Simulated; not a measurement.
# CsZn4As3, revPBE: a self-consistent calculation at fixed positions

Program: an electronic-structure code (development build), plane waves with its own PAW datasets. The cell is a known structure type with other elements put in, at an estimated volume, with no exact symmetry. It was generated, and needn't be a real material.

## Input

Lengths are in Å, energies in eV and positions fractional. Keys for the starting density, mixing and convergence are left out.

```yaml
crystal:
  lattice:
    - [4.18891685, -0.01590527, 0.0107916]
    - [-0.01590527, 4.18573378, -0.00521644]
    - [0.02729841, -0.01319578, 10.58570416]
  atoms:
    - { symbol: Cs, position: [0.030903, 0.9585, 0.487775] }
    - { symbol: Zn, position: [0.019454, 0.510868, 0.173606] }
    - { symbol: Zn, position: [0.476772, 0.001318, 0.13677] }
    - { symbol: Zn, position: [0.983446, 0.5094, 0.846126] }
    - { symbol: Zn, position: [0.54186, 0.001792, 0.857253] }
    - { symbol: As, position: [0.526205, 0.476459, 0.284636] }
    - { symbol: As, position: [0.548714, 0.512554, 0.704042] }
    - { symbol: As, position: [0.00599, 0.949408, 0.008419] }
kpoints:
  mp_grid: { grid: [4, 4, 2], shift: [0.5, 0.5, 0.0] }
magnetization:
  spin_polarized: false
scf:
  occupations: { method: fermi_dirac }
  lower_state_search: "off"
hamiltonian:
  pseudopotentials: { kind: paw }
  xc: revpbe
basis:
  ecutwfc: 420
```

## Result

- Free energy: -33552.0299 eV per cell, -4194.0037 eV per atom (its zero depends on the PAW datasets)
- Energy extrapolated to zero smearing: -33552.0295 eV per cell
- Valence electrons: 102
- k-points at the start of the run: 16
- Spin: not polarised

Electrons near each atom are the smooth valence density's integral over a sphere (radii in Å: Cs 1.40, Zn 1.40, As 1.40). The spheres may overlap, only waves up to 11 Å⁻¹ are summed, and the values aren't ionic charges.

| Atom | Electrons |
|---|---|
| Cs 1 | 6.71 |
| Zn 2 | 11.36 |
| Zn 3 | 11.32 |
| Zn 4 | 11.28 |
| Zn 5 | 11.19 |
| As 6 | 14.20 |
| As 7 | 14.06 |
| As 8 | 14.27 |

Long-wave Fourier components of the smooth valence density, as its integral over the cell times exp(-iG·r), in electrons:

| h k l | d, Å | Re | Im |
|---|---|---|---|
| 0 0 1 | 10.586 | 25.8 | -2.08 |
| 0 0 2 | 5.293 | -17.5 | -1.00 |
| 1 0 0 | 4.189 | -6.33 | 5.17 |
| 0 1 0 | 4.186 | -7.82 | 5.25 |
| 1 0 1 | 3.902 | 4.34 | -1.30 |
| 0 1 -1 | 3.896 | 17.0 | 3.08 |
| 0 1 1 | 3.889 | 12.7 | 3.14 |
| 1 0 -1 | 3.888 | 17.2 | 0.65 |
| 0 0 3 | 3.529 | -11.4 | 1.40 |
| 1 0 2 | 3.293 | 23.1 | -3.56 |
| 0 1 -2 | 3.287 | 35.5 | 4.80 |
| 0 1 2 | 3.279 | 38.2 | 4.08 |
| 1 0 -2 | 3.276 | 31.3 | -7.22 |
| 1 -1 0 | 2.972 | -1.62 | -10.3 |

This state isn't known to be the ground state.
